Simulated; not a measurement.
# FAl, PBE0: a self-consistent calculation at fixed positions

Program: an electronic-structure code (development build), plane waves with its own PAW datasets. The cell is a known structure type with other elements put in, then strained and with its atoms displaced. It was generated, and needn't be a real material.

## Input

Lengths are in Å, energies in eV and positions fractional. Keys for the starting density, mixing and convergence are left out.

```yaml
crystal:
  lattice:
    - [2.893469, 0.053306, 0.017539]
    - [0.053306, 2.917076, 0.019619]
    - [0.017539, 0.019619, 2.917843]
  atoms:
    - { symbol: F, position: [0.989664, 0.013179, 0.973248] }
    - { symbol: Al, position: [0.465306, 0.47377, 0.530693] }
kpoints:
  mp_grid: { grid: [4, 4, 4], shift: [0, 0, 0] }
magnetization:
  spin_polarized: false
scf:
  occupations: { method: fermi_dirac }
hamiltonian:
  pseudopotentials: { kind: paw }
  xc: pbe0
basis:
  ecutwfc: 420
```

## Result

The hybrid ran on the mesh above. Its free energy and density were then corrected to a 6×6×6 mesh, by adding the change that a PBE run showed between the two meshes.

- Free energy: -1345.0632 eV per cell, -672.5316 eV per atom (its zero depends on the PAW datasets)
- Valence electrons: 10
- k-points at the start of the run: 36
- Spin: not polarised

Electrons near each atom are the smooth valence density's integral over a sphere (radii in Å: F 0.96, Al 1.40). The spheres may overlap, only waves up to 11 Å⁻¹ are summed, and the values aren't ionic charges.

| Atom | Electrons |
|---|---|
| F 1 | 6.73 |
| Al 2 | 1.86 |

Long-wave Fourier components of the smooth valence density, as the integral over the cell of the density times exp(-iG·r), in electrons:

| h k l | d, Å | Re | Im |
|---|---|---|---|
| 0 0 1 | 2.917 | 4.89 | 0.90 |
| 0 1 0 | 2.915 | 4.95 | -0.46 |
| 1 0 0 | 2.892 | 4.97 | 0.30 |
| 1 1 0 | 2.092 | 4.16 | -0.14 |
| 0 1 1 | 2.076 | 4.12 | 0.37 |
| 1 0 1 | 2.066 | 3.98 | 0.98 |
| 0 1 -1 | 2.049 | 3.94 | -1.11 |
| 1 0 -1 | 2.042 | 4.02 | -0.50 |
| 1 -1 0 | 2.017 | 3.94 | 0.60 |
| 1 1 1 | 1.714 | 3.36 | 0.52 |
| 1 1 -1 | 1.686 | 3.24 | -0.51 |
| 1 -1 -1 | 1.660 | 3.23 | -0.03 |
| 1 -1 1 | 1.658 | 3.08 | 0.94 |
| 0 0 2 | 1.459 | 2.29 | 0.87 |

This state isn't known to be the ground state.
